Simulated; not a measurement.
# Hf10Sn6, r2SCAN: a self-consistent calculation at fixed positions

Program: an electronic-structure code (development build), plane waves with its own PAW datasets. The cell matches entry 2310878 of the Crystallography Open Database, at 1.003 times its volume per atom.

## Input

Lengths are in Å, energies in eV and positions fractional. Keys for the starting density, mixing and convergence are left out.

```yaml
crystal:
  lattice:
    - [8.398129, 0.0, 0.0]
    - [-4.199064, 7.272994, 0.0]
    - [0.0, 0.0, 5.827947]
  atoms:
    - { symbol: Hf, position: [0.3333, 0.6667, 0.0] }
    - { symbol: Hf, position: [0.6666, 0.3333, 0.5] }
    - { symbol: Hf, position: [0.6667, 0.3333, 0.0] }
    - { symbol: Hf, position: [0.3334, 0.6667, 0.5] }
    - { symbol: Sn, position: [0.6, 0.0, 0.25] }
    - { symbol: Sn, position: [0.6, 0.6, 0.75] }
    - { symbol: Sn, position: [0.0, 0.6, 0.25] }
    - { symbol: Sn, position: [0.4, 0.0, 0.75] }
    - { symbol: Sn, position: [0.4, 0.4, 0.25] }
    - { symbol: Sn, position: [0.0, 0.4, 0.75] }
    - { symbol: Hf, position: [0.23, 0.0, 0.25] }
    - { symbol: Hf, position: [0.23, 0.23, 0.75] }
    - { symbol: Hf, position: [0.0, 0.23, 0.25] }
    - { symbol: Hf, position: [0.77, 0.0, 0.75] }
    - { symbol: Hf, position: [0.77, 0.77, 0.25] }
    - { symbol: Hf, position: [0.0, 0.77, 0.75] }
kpoints:
  mp_grid: { grid: [3, 3, 3], shift: [0.0, 0.0, 0.0] }
magnetization:
  spin_polarized: false
scf:
  occupations: { method: fermi_dirac }
  lower_state_search: "off"
hamiltonian:
  pseudopotentials: { kind: paw }
  xc: r2scan
basis:
  ecutwfc: 500
```

## Result

- Free energy: -193569.0136 eV per cell, -12098.0634 eV per atom (its zero depends on the PAW datasets)
- Energy extrapolated to zero smearing: -193568.7886 eV per cell
- Valence electrons: 344
- k-points at the start of the run: 10
- Spin: not polarised

Electrons near each atom are the smooth valence density's integral over a sphere (radii in Å: Hf 1.40, Sn 1.40). The spheres may overlap, only waves up to 11 Å⁻¹ are summed, and the values aren't ionic charges.

| Atom | Electrons |
|---|---|
| Hf 1 | 24.06 |
| Hf 2 | 24.06 |
| Hf 3 | 24.06 |
| Hf 4 | 24.06 |
| Sn 5 | 12.55 |
| Sn 6 | 12.55 |
| Sn 7 | 12.55 |
| Sn 8 | 12.55 |
| Sn 9 | 12.55 |
| Sn 10 | 12.55 |
| Hf 11 | 23.78 |
| Hf 12 | 23.78 |
| Hf 13 | 23.78 |
| Hf 14 | 23.78 |
| Hf 15 | 23.78 |
| Hf 16 | 23.78 |

Long-wave Fourier components of the smooth valence density, as its integral over the cell times exp(-iG·r), in electrons:

| h k l | d, Å | Re | Im |
|---|---|---|---|
| 0 1 0 | 7.273 | -3.56 | 0.00 |
| 1 0 0 | 7.273 | -3.59 | 0.00 |
| 1 -1 0 | 7.273 | -3.59 | 0.00 |
| 1 0 1 | 4.548 | 0.02 | 0.00 |
| 1 0 -1 | 4.548 | 0.02 | 0.00 |
| 1 -1 1 | 4.548 | -0.02 | 0.00 |
| 1 -1 -1 | 4.548 | -0.02 | 0.00 |
| 1 1 0 | 4.199 | 26.4 | 0.00 |
| 1 -2 0 | 4.199 | 26.4 | 0.00 |
| 2 -1 0 | 4.199 | 26.4 | 0.00 |
| 0 2 0 | 3.636 | -44.7 | 0.00 |
| 2 0 0 | 3.636 | -44.7 | 0.00 |
| 2 -2 0 | 3.636 | -44.7 | 0.00 |
| 1 1 1 | 3.407 | -26.3 | 0.00 |

This state isn't known to be the ground state.
